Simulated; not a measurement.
# Si2Se2Zr2, revPBE: a self-consistent calculation at fixed positions

Program: an electronic-structure code (development build), plane waves with its own PAW datasets. The cell matches entry 9008350 of the Crystallography Open Database, at 0.986 times its volume per atom.

## Input

Lengths are in Å, energies in eV and positions fractional. Keys for the starting density, mixing and convergence are left out.

```yaml
crystal:
  lattice:
    - [3.607474, 0.0, 0.0]
    - [0.0, 3.607474, 0.0]
    - [0.0, 0.0, 8.321877]
  atoms:
    - { symbol: Si, position: [0.0, 0.0, 0.0] }
    - { symbol: Si, position: [0.5, 0.5, 0.0] }
    - { symbol: Se, position: [0.5, 0.0, 0.6219] }
    - { symbol: Se, position: [0.0, 0.5, 0.3781] }
    - { symbol: Zr, position: [0.5, 0.0, 0.2574] }
    - { symbol: Zr, position: [0.0, 0.5, 0.7426] }
kpoints:
  mp_grid: { grid: [5, 5, 2], shift: [0.5, 0.5, 0.5] }
magnetization:
  spin_polarized: false
scf:
  occupations: { method: fermi_dirac, width: 0.0353 }
  lower_state_search: "off"
hamiltonian:
  pseudopotentials: { kind: paw }
  xc: revpbe
basis:
  ecutwfc: 420
```

## Result

- Free energy: -20606.4881 eV per cell, -3434.4147 eV per atom (its zero depends on the PAW datasets)
- Energy extrapolated to zero smearing: -20606.4880 eV per cell
- Valence electrons: 64
- k-points at the start of the run: 6
- Spin: not polarised

Electrons near each atom are the smooth valence density's integral over a sphere (radii in Å: Si 1.40, Se 1.40, Zr 1.40). The spheres may overlap, only waves up to 11 Å⁻¹ are summed, and the values aren't ionic charges.

| Atom | Electrons |
|---|---|
| Si 1 | 3.56 |
| Si 2 | 3.56 |
| Se 3 | 15.22 |
| Se 4 | 15.22 |
| Zr 5 | 10.12 |
| Zr 6 | 10.12 |

Long-wave Fourier components of the smooth valence density, as its integral over the cell times exp(-iG·r), in electrons:

| h k l | d, Å | Re | Im |
|---|---|---|---|
| 0 0 1 | 8.322 | -15.9 | 0.00 |
| 0 0 2 | 4.161 | -10.8 | 0.00 |
| 0 1 1 | 3.310 | 0.00 | 2.90 |
| 0 1 -1 | 3.310 | 0.00 | -2.90 |
| 1 0 1 | 3.310 | 0.00 | -2.90 |
| 1 0 -1 | 3.310 | 0.00 | 2.90 |
| 0 0 3 | 2.774 | 16.7 | 0.00 |
| 0 1 2 | 2.726 | 0.00 | -19.5 |
| 0 1 -2 | 2.726 | 0.00 | 19.5 |
| 1 0 2 | 2.726 | 0.00 | 19.5 |
| 1 0 -2 | 2.726 | 0.00 | -19.5 |
| 1 1 0 | 2.551 | -27.7 | 0.00 |
| 1 -1 0 | 2.551 | -27.7 | 0.00 |
| 1 1 1 | 2.439 | 14.8 | 0.00 |

This state isn't known to be the ground state.
